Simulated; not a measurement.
# Ge4Pt4Se4, PBE: a self-consistent calculation at fixed positions

Program: an electronic-structure code (development build), plane waves with its own PAW datasets. The cell is strained, with displaced atoms. It was generated, and needn't be a real material.

## Input

Lengths are in Å, energies in eV and positions fractional. Keys for the starting density, mixing and convergence are left out.

```yaml
crystal:
  lattice:
    - [6.147155, 0.081026, -0.111425]
    - [0.081794, 6.030638, -0.124877]
    - [-0.110999, -0.123232, 6.237753]
  atoms:
    - { symbol: Ge, position: [0.355445, 0.104793, 0.599878] }
    - { symbol: Ge, position: [0.619409, 0.843464, 0.147439] }
    - { symbol: Ge, position: [0.168211, 0.181994, 0.10797] }
    - { symbol: Ge, position: [0.834355, 0.908966, 0.61526] }
    - { symbol: Pt, position: [0.077803, 0.722721, 0.054784] }
    - { symbol: Pt, position: [0.030874, 0.25308, 0.503247] }
    - { symbol: Pt, position: [0.48985, 0.714801, 0.50279] }
    - { symbol: Pt, position: [0.547038, 0.277558, 0.950326] }
    - { symbol: Se, position: [0.641447, 0.366892, 0.349909] }
    - { symbol: Se, position: [0.337747, 0.635542, 0.890803] }
    - { symbol: Se, position: [0.861319, 0.369112, 0.893215] }
    - { symbol: Se, position: [0.125187, 0.603578, 0.392784] }
kpoints:
  mp_grid: { grid: [3, 3, 3], shift: [0.5, 0.0, 0.0] }
magnetization:
  spin_polarized: false
scf:
  occupations: { method: fermi_dirac }
  lower_state_search: "off"
hamiltonian:
  pseudopotentials: { kind: paw }
  xc: pbe
basis:
  ecutwfc: 420
```

## Result

- Free energy: -89146.3725 eV per cell, -7428.8644 eV per atom (its zero depends on the PAW datasets)
- Energy extrapolated to zero smearing: -89146.3024 eV per cell
- Valence electrons: 192
- k-points at the start of the run: 14
- Spin: not polarised

Electrons near each atom are the smooth valence density's integral over a sphere (radii in Å: Ge 1.40, Pt 1.40, Se 1.40). The spheres may overlap, only waves up to 11 Å⁻¹ are summed, and the values aren't ionic charges.

| Atom | Electrons |
|---|---|
| Ge 1 | 13.10 |
| Ge 2 | 12.68 |
| Ge 3 | 12.77 |
| Ge 4 | 12.71 |
| Pt 5 | 17.62 |
| Pt 6 | 17.31 |
| Pt 7 | 17.22 |
| Pt 8 | 17.44 |
| Se 9 | 15.11 |
| Se 10 | 16.01 |
| Se 11 | 15.65 |
| Se 12 | 15.52 |

Long-wave Fourier components of the smooth valence density, as the integral over the cell of the density times exp(-iG·r), in electrons:

| h k l | d, Å | Re | Im |
|---|---|---|---|
| 0 0 1 | 6.231 | -1.25 | -4.63 |
| 1 0 0 | 6.143 | -3.00 | -8.56 |
| 0 1 0 | 6.026 | -16.7 | -3.89 |
| 1 0 -1 | 4.453 | 0.19 | 2.29 |
| 0 1 -1 | 4.420 | -15.5 | -7.72 |
| 1 1 0 | 4.358 | 8.07 | -3.16 |
| 1 0 1 | 4.300 | -2.59 | -4.90 |
| 0 1 1 | 4.248 | -1.70 | 4.60 |
| 1 -1 0 | 4.247 | -13.9 | 9.16 |
| 1 1 -1 | 3.665 | 9.14 | 9.97 |
| 1 -1 1 | 3.516 | -15.7 | -19.6 |
| 1 -1 -1 | 3.503 | -8.74 | -18.9 |
| 1 1 1 | 3.484 | 11.4 | 20.7 |
| 0 0 2 | 3.115 | 47.5 | 3.62 |

This state isn't known to be the ground state.
